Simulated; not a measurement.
# W2Se4, PBE: a self-consistent calculation at fixed positions

Program: an electronic-structure code (development build), plane waves with its own PAW datasets. The cell matches entry 9009146 of the Crystallography Open Database, at 0.973 times its volume per atom.

## Input

Lengths are in Å, energies in eV and positions fractional. Keys for the starting density, mixing and convergence are left out.

```yaml
crystal:
  lattice:
    - [1.629891, 2.82305, 0.0]
    - [-1.629891, 2.82305, 0.0]
    - [0.0, 0.0, 12.85087]
  atoms:
    - { symbol: W, position: [0.33333, 0.33334, 0.25] }
    - { symbol: W, position: [0.66666, 0.66667, 0.75] }
    - { symbol: Se, position: [0.33333, 0.33334, 0.621] }
    - { symbol: Se, position: [0.66666, 0.66667, 0.121] }
    - { symbol: Se, position: [0.33333, 0.33334, 0.879] }
    - { symbol: Se, position: [0.66667, 0.66667, 0.379] }
kpoints:
  mp_grid: { grid: [6, 6, 2], shift: [0.0, 0.0, 0.5] }
magnetization:
  spin_polarized: false
scf:
  occupations: { method: fermi_dirac }
  lower_state_search: "off"
hamiltonian:
  pseudopotentials: { kind: paw }
  xc: pbe
basis:
  ecutwfc: 420
```

## Result

- Free energy: -42649.0863 eV per cell, -7108.1810 eV per atom (its zero depends on the PAW datasets)
- Energy extrapolated to zero smearing: -42649.0859 eV per cell
- Valence electrons: 92
- k-points at the start of the run: 7
- Spin: not polarised

Electrons near each atom are the smooth valence density's integral over a sphere (radii in Å: W 1.40, Se 1.40). The spheres may overlap, only waves up to 11 Å⁻¹ are summed, and the values aren't ionic charges.

| Atom | Electrons |
|---|---|
| W 1 | 12.67 |
| W 2 | 12.67 |
| Se 3 | 15.32 |
| Se 4 | 15.32 |
| Se 5 | 15.32 |
| Se 6 | 15.32 |

Long-wave Fourier components of the smooth valence density, as its integral over the cell times exp(-iG·r), in electrons:

| h k l | d, Å | Re | Im |
|---|---|---|---|
| 0 0 2 | 6.425 | -21.0 | 0.00 |
| 0 0 4 | 3.213 | -29.3 | 0.00 |
| 0 1 0 | 2.823 | -27.8 | 0.00 |
| 1 0 0 | 2.823 | -27.8 | 0.00 |
| 1 1 0 | 2.823 | -27.8 | 0.00 |
| 0 1 1 | 2.757 | 13.1 | 0.00 |
| 0 1 -1 | 2.757 | -13.1 | 0.00 |
| 1 0 1 | 2.757 | 13.1 | 0.00 |
| 1 0 -1 | 2.757 | -13.1 | 0.00 |
| 1 1 1 | 2.757 | -13.1 | 0.00 |
| 1 1 -1 | 2.757 | 13.1 | 0.00 |
| 0 1 2 | 2.585 | 4.99 | 0.00 |
| 0 1 -2 | 2.585 | 4.99 | 0.00 |
| 1 0 2 | 2.585 | 4.99 | 0.00 |

This state isn't known to be the ground state.
